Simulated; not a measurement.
# ZnO6H6, PBEsol: a self-consistent calculation at fixed positions

Program: an electronic-structure code (development build), plane waves with its own PAW datasets. The system is an isolated atom, molecule or cluster in a periodic box.

## Input

Lengths are in Å, energies in eV and positions fractional. Keys for the starting density, mixing and convergence are left out.

```yaml
crystal:
  lattice:
    - [15.205462, 0.0, 0.0]
    - [0.0, 15.890875, 0.0]
    - [0.0, 0.0, 15.672405]
  atoms:
    - { symbol: Zn, position: [0.476592904, 0.506694035, 0.517604702] }
    - { symbol: O, position: [0.431234071, 0.490158594, 0.421203252] }
    - { symbol: H, position: [0.47166417, 0.455365659, 0.378742836] }
    - { symbol: O, position: [0.527775086, 0.597503042, 0.479516944] }
    - { symbol: H, position: [0.588487111, 0.592829429, 0.450292435] }
    - { symbol: O, position: [0.535313305, 0.52526963, 0.621257164] }
    - { symbol: H, position: [0.592645846, 0.50518578, 0.615388316] }
    - { symbol: O, position: [0.438045873, 0.426222597, 0.566076079] }
    - { symbol: H, position: [0.478255093, 0.373535833, 0.560318828] }
    - { symbol: O, position: [0.575654229, 0.455536162, 0.485164769] }
    - { symbol: H, position: [0.609626384, 0.48811111, 0.458614473] }
    - { symbol: O, position: [0.390373616, 0.568920515, 0.55441445] }
    - { symbol: H, position: [0.392497975, 0.626464167, 0.540207384] }
kpoints:
  mp_grid: { grid: [1, 1, 1], shift: [0.0, 0.0, 0.0] }
magnetization:
  spin_polarized: false
scf:
  occupations: { method: fermi_dirac }
  lower_state_search: "off"
hamiltonian:
  pseudopotentials: { kind: paw }
  xc: pbesol
basis:
  ecutwfc: 420
```

## Result

- Free energy: -6725.2409 eV per cell, -517.3262 eV per atom (its zero depends on the PAW datasets)
- Energy extrapolated to zero smearing: -6725.0723 eV per cell
- Valence electrons: 54
- k-points at the start of the run: 1
- Spin: not polarised

Electrons near each atom are the smooth valence density's integral over a sphere (radii in Å: Zn 1.40, O 0.95, H 0.66). The spheres may overlap, only waves up to 11 Å⁻¹ are summed, and the values aren't ionic charges.

| Atom | Electrons |
|---|---|
| Zn 1 | 15.25 |
| O 2 | 5.73 |
| H 3 | 0.84 |
| O 4 | 5.72 |
| H 5 | 0.90 |
| O 6 | 5.71 |
| H 7 | 1.15 |
| O 8 | 5.80 |
| H 9 | 0.87 |
| O 10 | 5.94 |
| H 11 | 1.46 |
| O 12 | 5.81 |
| H 13 | 1.12 |

Long-wave Fourier components of the smooth valence density, as its integral over the cell times exp(-iG·r), in electrons:

| h k l | d, Å | Re | Im |
|---|---|---|---|
| 0 1 0 | 15.891 | -49.9 | 2.95 |
| 0 0 1 | 15.672 | -49.2 | 5.82 |
| 1 0 0 | 15.206 | -49.0 | -4.71 |
| 0 1 1 | 11.159 | 45.0 | -8.12 |
| 0 1 -1 | 11.159 | 45.7 | 2.56 |
| 1 1 0 | 10.986 | 45.9 | 1.73 |
| 1 -1 0 | 10.986 | 44.9 | 6.79 |
| 1 0 1 | 10.913 | 45.3 | -0.91 |
| 1 0 -1 | 10.913 | 44.0 | 9.62 |
| 1 1 1 | 8.996 | -42.0 | 3.47 |
| 1 1 -1 | 8.996 | -41.6 | -6.61 |
| 1 -1 1 | 8.996 | -41.3 | -1.66 |
| 1 -1 -1 | 8.996 | -40.1 | -11.0 |
| 0 2 0 | 7.945 | 39.3 | -4.48 |

This state isn't known to be the ground state.
